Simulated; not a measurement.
# O2AsF2H, PBE: a self-consistent calculation at fixed positions

Program: an electronic-structure code (development build), plane waves with its own PAW datasets. The system is an isolated atom, molecule or cluster in a periodic box.

## Input

Lengths are in Å, energies in eV and positions fractional. Keys for the starting density, mixing and convergence are left out.

```yaml
crystal:
  lattice:
    - [11.257104, 0.0, 0.0]
    - [0.0, 10.050157, 0.0]
    - [0.0, 0.0, 10.646893]
  atoms:
    - { symbol: O, position: [0.433611125, 0.543594042, 0.634141013] }
    - { symbol: O, position: [0.506802412, 0.562582713, 0.549793227] }
    - { symbol: As, position: [0.553706417, 0.395336027, 0.495341845] }
    - { symbol: F, position: [0.346026975, 0.612417856, 0.614895844] }
    - { symbol: H, position: [0.646313824, 0.387582144, 0.609860555] }
    - { symbol: F, position: [0.653973025, 0.43936233, 0.365858987] }
kpoints:
  mp_grid: { grid: [1, 1, 1], shift: [0.0, 0.0, 0.0] }
magnetization:
  spin_polarized: false
scf:
  occupations: { method: fermi_dirac }
  lower_state_search: "off"
hamiltonian:
  pseudopotentials: { kind: paw }
  xc: pbe
basis:
  ecutwfc: 420
```

## Result

- Free energy: -7613.4709 eV per cell, -1268.9118 eV per atom (its zero depends on the PAW datasets)
- Energy extrapolated to zero smearing: -7613.4709 eV per cell
- Valence electrons: 42
- k-points at the start of the run: 1
- Spin: not polarised

Electrons near each atom are the smooth valence density's integral over a sphere (radii in Å: O 0.95, As 1.40, F 0.96, H 0.66). The spheres may overlap, only waves up to 11 Å⁻¹ are summed, and the values aren't ionic charges.

| Atom | Electrons |
|---|---|
| O 1 | 6.61 |
| O 2 | 6.15 |
| As 3 | 14.47 |
| F 4 | 7.10 |
| H 5 | 0.67 |
| F 6 | 6.66 |

Long-wave Fourier components of the smooth valence density, as the integral over the cell of the density times exp(-iG·r), in electrons:

| h k l | d, Å | Re | Im |
|---|---|---|---|
| 1 0 0 | 11.257 | -33.1 | 3.48 |
| 0 0 1 | 10.647 | -34.2 | 5.63 |
| 0 1 0 | 10.050 | -34.6 | -3.54 |
| 1 0 1 | 7.735 | 36.9 | -8.61 |
| 1 0 -1 | 7.735 | 18.5 | 1.82 |
| 1 1 0 | 7.497 | 36.7 | 0.38 |
| 1 -1 0 | 7.497 | 17.9 | -6.80 |
| 0 1 1 | 7.308 | 21.5 | -0.34 |
| 0 1 -1 | 7.308 | 34.3 | 8.48 |
| 1 1 1 | 6.130 | -33.4 | 4.74 |
| 1 1 -1 | 6.130 | -26.4 | -6.86 |
| 1 -1 1 | 6.130 | -27.5 | 10.0 |
| 1 -1 -1 | 6.130 | -3.25 | 4.04 |
| 2 0 0 | 5.629 | 14.3 | -5.49 |

This state isn't known to be the ground state.
